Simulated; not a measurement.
# Pd2Ba2, a composed functional: a self-consistent calculation at fixed positions

Program: an electronic-structure code (development build), plane waves with its own PAW datasets. The cell is a known structure type with other elements put in, then strained and with its atoms displaced. It was generated, and needn't be a real material.

## Input

Lengths are in Å, energies in eV and positions fractional. Keys for the starting density, mixing and convergence are left out.

```yaml
crystal:
  lattice:
    - [2.749632, 4.510109, 0.035742]
    - [-2.372918, 4.292613, 0.017587]
    - [0.019457, 0.032999, 5.501132]
  atoms:
    - { symbol: Pd, position: [0.989652, 0.001098, 0.010769] }
    - { symbol: Pd, position: [0.003989, 0.033742, 0.549746] }
    - { symbol: Ba, position: [0.3445, 0.333412, 0.277317] }
    - { symbol: Ba, position: [0.65607, 0.678405, 0.711073] }
kpoints:
  mp_grid: { grid: [3, 3, 2], shift: [0, 0, 0] }
magnetization:
  spin_polarized: false
scf:
  occupations: { method: fermi_dirac, width: 0.0178 }
hamiltonian:
  pseudopotentials: { kind: paw }
  xc:
    exchange: pbe
    correlation: pbe
    exx: { coeff: 0.172, omega: 0.219 }
basis:
  ecutwfc: 420
```

## Result

The hybrid ran on the mesh above. Its free energy and density were then corrected to a 4×4×3 mesh, by adding the change that a PBE run showed between the two meshes.

- Free energy: -25856.7308 eV per cell, -6464.1827 eV per atom (its zero depends on the PAW datasets)
- Valence electrons: 56
- k-points at the start of the run: 10
- Spin: not polarised

Electrons near each atom are the smooth valence density's integral over a sphere (radii in Å: Pd 1.40, Ba 1.40). The spheres may overlap, only waves up to 11 Å⁻¹ are summed, and the values aren't ionic charges.

| Atom | Electrons |
|---|---|
| Pd 1 | 17.28 |
| Pd 2 | 17.38 |
| Ba 3 | 7.38 |
| Ba 4 | 7.41 |

Long-wave Fourier components of the smooth valence density, as the integral over the cell of the density times exp(-iG·r), in electrons:

| h k l | d, Å | Re | Im |
|---|---|---|---|
| 0 0 1 | 5.501 | -2.07 | 3.65 |
| 1 0 0 | 4.588 | 23.3 | 0.64 |
| 1 1 0 | 4.389 | 23.5 | -2.42 |
| 0 1 0 | 4.261 | 23.5 | -2.93 |
| 1 0 1 | 3.544 | -5.42 | 4.11 |
| 1 0 -1 | 3.503 | 8.50 | -2.28 |
| 1 1 1 | 3.450 | 10.1 | 6.62 |
| 1 1 -1 | 3.412 | -6.48 | 1.16 |
| 0 1 1 | 3.369 | -4.68 | 5.46 |
| 0 1 -1 | 3.368 | 7.93 | -1.07 |
| 0 0 2 | 2.750 | 14.2 | -8.19 |
| 2 1 0 | 2.638 | 25.5 | -1.62 |
| 1 -1 0 | 2.554 | 24.6 | 2.77 |
| 1 2 0 | 2.451 | 22.5 | -4.01 |

This state isn't known to be the ground state.
